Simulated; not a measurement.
# Co2Br2O7, PBE with spin-orbit coupling: a self-consistent calculation at fixed positions

Program: an electronic-structure code (development build), plane waves with its own PAW datasets. The cell is a known structure type with other elements put in, then strained and with its atoms displaced. It was generated, and needn't be a real material.

## Input

Lengths are in Å, energies in eV and positions fractional. Keys for the starting density, mixing and convergence are left out.

```yaml
crystal:
  lattice:
    - [-4.809048, -0.027414, -0.017675]
    - [-0.78244, -4.434141, 3.628282]
    - [-0.730776, 4.430114, 3.634523]
  atoms:
    - { symbol: Co, position: [0.516331, 0.342633, 0.653161] }
    - { symbol: Co, position: [0.456508, 0.729229, 0.302932] }
    - { symbol: Br, position: [0.053694, 0.220131, 0.214222] }
    - { symbol: Br, position: [0.899796, 0.771114, 0.809805] }
    - { symbol: O, position: [0.738327, 0.375392, 0.38152] }
    - { symbol: O, position: [0.185913, 0.619098, 0.653144] }
    - { symbol: O, position: [0.250823, 0.081898, 0.348566] }
    - { symbol: O, position: [0.725126, 0.637883, 0.948556] }
    - { symbol: O, position: [0.698176, 0.947772, 0.622888] }
    - { symbol: O, position: [0.248361, 0.38598, 0.126342] }
    - { symbol: O, position: [0.046291, 0.028571, 0.99998] }
kpoints:
  mp_grid: { grid: [4, 3, 3], shift: [0.0, 0.0, 0.0] }
magnetization:
  noncollinear: true
  spin_orbit: true
scf:
  occupations: { method: fermi_dirac, width: 0.0179 }
hamiltonian:
  pseudopotentials: { kind: paw_fr }
  xc: pbe
basis:
  ecutwfc: 420
```

## Result

- Free energy: -19762.2966 eV per cell, -1796.5724 eV per atom (its zero depends on the PAW datasets)
- Energy extrapolated to zero smearing: -19762.2858 eV per cell
- Valence electrons: 90
- k-points at the start of the run: 19
- Spin: spinor wavefunctions, with every site's spin moment under 0.01 μB

Electrons near each atom are the smooth valence density's integral over a sphere (radii in Å: Co 1.39, Br 1.40, O 0.95). The spheres may overlap, only waves up to 11 Å⁻¹ are summed, and the values aren't ionic charges.

| Atom | Electrons |
|---|---|
| Co 1 | 16.36 |
| Co 2 | 15.94 |
| Br 3 | 10.75 |
| Br 4 | 9.05 |
| O 5 | 5.73 |
| O 6 | 5.82 |
| O 7 | 5.95 |
| O 8 | 5.97 |
| O 9 | 5.53 |
| O 10 | 5.89 |
| O 11 | 6.04 |

Long-wave Fourier components of the smooth valence density, as its integral over the cell times exp(-iG·r), in electrons:

| h k l | d, Å | Re | Im |
|---|---|---|---|
| 0 0 1 | 5.624 | -10.7 | -4.11 |
| 0 1 0 | 5.617 | -8.94 | 0.98 |
| 1 0 0 | 4.711 | -16.8 | -2.76 |
| 0 1 -1 | 4.432 | 0.21 | 8.22 |
| 1 1 0 | 3.938 | 9.80 | -3.60 |
| 1 0 1 | 3.907 | 5.26 | 0.30 |
| 0 1 1 | 3.634 | 7.31 | 0.14 |
| 1 0 -1 | 3.374 | 29.6 | -2.18 |
| 1 -1 0 | 3.352 | 14.5 | 1.29 |
| 1 1 -1 | 3.247 | 24.5 | -6.29 |
| 1 -1 1 | 3.210 | 30.4 | 5.34 |
| 1 1 1 | 3.205 | -40.0 | -3.88 |
| 0 0 2 | 2.812 | -12.1 | -4.97 |
| 0 2 0 | 2.808 | -10.8 | 5.36 |

A later search on this cell and these settings reached a state 196 meV per atom lower, so the state above isn't the ground state.
